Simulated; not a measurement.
# Se6Er2Cs2Zn2, PBE: a self-consistent calculation at fixed positions

Program: an electronic-structure code (development build), plane waves with its own PAW datasets. The cell is a crystal's, with a point defect. It was generated, and needn't be a real material.

## Input

Lengths are in Å, energies in eV and positions fractional. Keys for the starting density, mixing and convergence are left out.

```yaml
crystal:
  lattice:
    - [4.049491, 0.003637, -0.000147]
    - [2.017759, -7.752392, -0.036055]
    - [0.000387, -0.049402, -10.665527]
  atoms:
    - { symbol: Se, position: [0.972461, 0.009731, 0.002407] }
    - { symbol: Er, position: [0.010912, 0.005098, 0.496326] }
    - { symbol: Cs, position: [0.727848, 0.51903, 0.746403] }
    - { symbol: Cs, position: [0.274524, 0.478731, 0.250926] }
    - { symbol: Se, position: [0.369596, 0.225957, 0.932064] }
    - { symbol: Se, position: [0.66965, 0.756687, 0.44862] }
    - { symbol: Er, position: [0.606609, 0.765676, 0.046297] }
    - { symbol: Se, position: [0.368371, 0.247518, 0.550255] }
    - { symbol: Se, position: [0.068477, 0.876635, 0.753019] }
    - { symbol: Se, position: [0.927877, 0.118393, 0.252395] }
    - { symbol: Zn, position: [0.45324, 0.087274, 0.74721] }
    - { symbol: Zn, position: [0.542625, 0.906544, 0.248988] }
kpoints:
  mp_grid: { grid: [5, 3, 2], shift: [0.0, 0.0, 0.5] }
magnetization:
  spin_polarized: false
scf:
  occupations: { method: fermi_dirac }
  lower_state_search: "off"
hamiltonian:
  pseudopotentials: { kind: paw }
  xc: pbe
basis:
  ecutwfc: 420
```

## Result

- Free energy: -74973.7739 eV per cell, -6247.8145 eV per atom (its zero depends on the PAW datasets)
- Energy extrapolated to zero smearing: -74973.1753 eV per cell
- Valence electrons: 182
- k-points at the start of the run: 15
- Spin: not polarised

Electrons near each atom are the smooth valence density's integral over a sphere (radii in Å: Se 1.40, Er 1.40, Cs 1.40, Zn 1.40). The spheres may overlap, only waves up to 11 Å⁻¹ are summed, and the values aren't ionic charges.

| Atom | Electrons |
|---|---|
| Se 1 | 14.94 |
| Er 2 | 20.05 |
| Cs 3 | 6.71 |
| Cs 4 | 6.71 |
| Se 5 | 15.05 |
| Se 6 | 15.08 |
| Er 7 | 20.16 |
| Se 8 | 15.09 |
| Se 9 | 15.00 |
| Se 10 | 15.02 |
| Zn 11 | 11.43 |
| Zn 12 | 11.41 |

Long-wave Fourier components of the smooth valence density, as its integral over the cell times exp(-iG·r), in electrons:

| h k l | d, Å | Re | Im |
|---|---|---|---|
| 0 0 1 | 10.665 | -1.18 | -0.43 |
| 0 1 0 | 7.754 | 66.4 | 4.32 |
| 0 1 1 | 6.300 | 8.86 | 5.06 |
| 0 1 -1 | 6.244 | -12.5 | 6.38 |
| 0 0 2 | 5.333 | 19.0 | 1.11 |
| 0 1 2 | 4.413 | 12.1 | 5.37 |
| 0 1 -2 | 4.375 | 4.87 | 2.47 |
| 1 0 0 | 3.920 | -4.25 | 3.96 |
| 1 1 0 | 3.916 | -7.86 | -2.36 |
| 0 2 0 | 3.877 | -6.80 | -1.57 |
| 1 0 -1 | 3.682 | -30.7 | 3.68 |
| 1 1 1 | 3.679 | -20.0 | -5.50 |
| 1 0 1 | 3.676 | 9.73 | 2.17 |
| 1 1 -1 | 3.674 | 10.1 | -3.14 |

This state isn't known to be the ground state.
